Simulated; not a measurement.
# Ca3OGe, r2SCAN: a self-consistent calculation at fixed positions

Program: an electronic-structure code (development build), plane waves with its own PAW datasets. The cell matches entry 8104194 of the Crystallography Open Database, at 1.004 times its volume per atom.

## Input

Lengths are in Å, energies in eV and positions fractional. Keys for the starting density, mixing and convergence are left out.

```yaml
crystal:
  lattice:
    - [4.733929, 0.0, 0.0]
    - [0.0, 4.733929, 0.0]
    - [0.0, 0.0, 4.733929]
  atoms:
    - { symbol: Ca, position: [0.5, 0.5, 0.0] }
    - { symbol: Ca, position: [0.0, 0.5, 0.5] }
    - { symbol: Ca, position: [0.5, 0.0, 0.5] }
    - { symbol: O, position: [0.5, 0.5, 0.5] }
    - { symbol: Ge, position: [0.0, 0.0, 0.0] }
kpoints:
  mp_grid: { grid: [4, 4, 4], shift: [0.0, 0.0, 0.0] }
magnetization:
  spin_polarized: false
scf:
  occupations: { method: fermi_dirac }
  lower_state_search: "off"
hamiltonian:
  pseudopotentials: { kind: paw }
  xc: r2scan
basis:
  ecutwfc: 500
```

## Result

- Free energy: -10342.5668 eV per cell, -2068.5134 eV per atom (its zero depends on the PAW datasets)
- Energy extrapolated to zero smearing: -10342.5626 eV per cell
- Valence electrons: 50
- k-points at the start of the run: 10
- Spin: not polarised

Electrons near each atom are the smooth valence density's integral over a sphere (radii in Å: Ca 1.40, O 0.95, Ge 1.40). The spheres may overlap, only waves up to 11 Å⁻¹ are summed, and the values aren't ionic charges.

| Atom | Electrons |
|---|---|
| Ca 1 | 8.53 |
| Ca 2 | 8.53 |
| Ca 3 | 8.53 |
| O 4 | 5.73 |
| Ge 5 | 12.87 |

Long-wave Fourier components of the smooth valence density, as its integral over the cell times exp(-iG·r), in electrons:

| h k l | d, Å | Re | Im |
|---|---|---|---|
| 0 0 1 | 4.734 | -0.90 | 0.00 |
| 0 1 0 | 4.734 | -0.90 | 0.00 |
| 1 0 0 | 4.734 | -0.90 | 0.00 |
| 0 1 1 | 3.347 | 9.13 | 0.00 |
| 0 1 -1 | 3.347 | 9.13 | 0.00 |
| 1 0 1 | 3.347 | 9.13 | 0.00 |
| 1 0 -1 | 3.347 | 9.13 | 0.00 |
| 1 1 0 | 3.347 | 9.13 | 0.00 |
| 1 -1 0 | 3.347 | 9.13 | 0.00 |
| 1 1 1 | 2.733 | 20.3 | 0.00 |
| 1 1 -1 | 2.733 | 20.3 | 0.00 |
| 1 -1 1 | 2.733 | 20.3 | 0.00 |
| 1 -1 -1 | 2.733 | 20.3 | 0.00 |
| 0 0 2 | 2.367 | 25.4 | 0.00 |

This state isn't known to be the ground state.
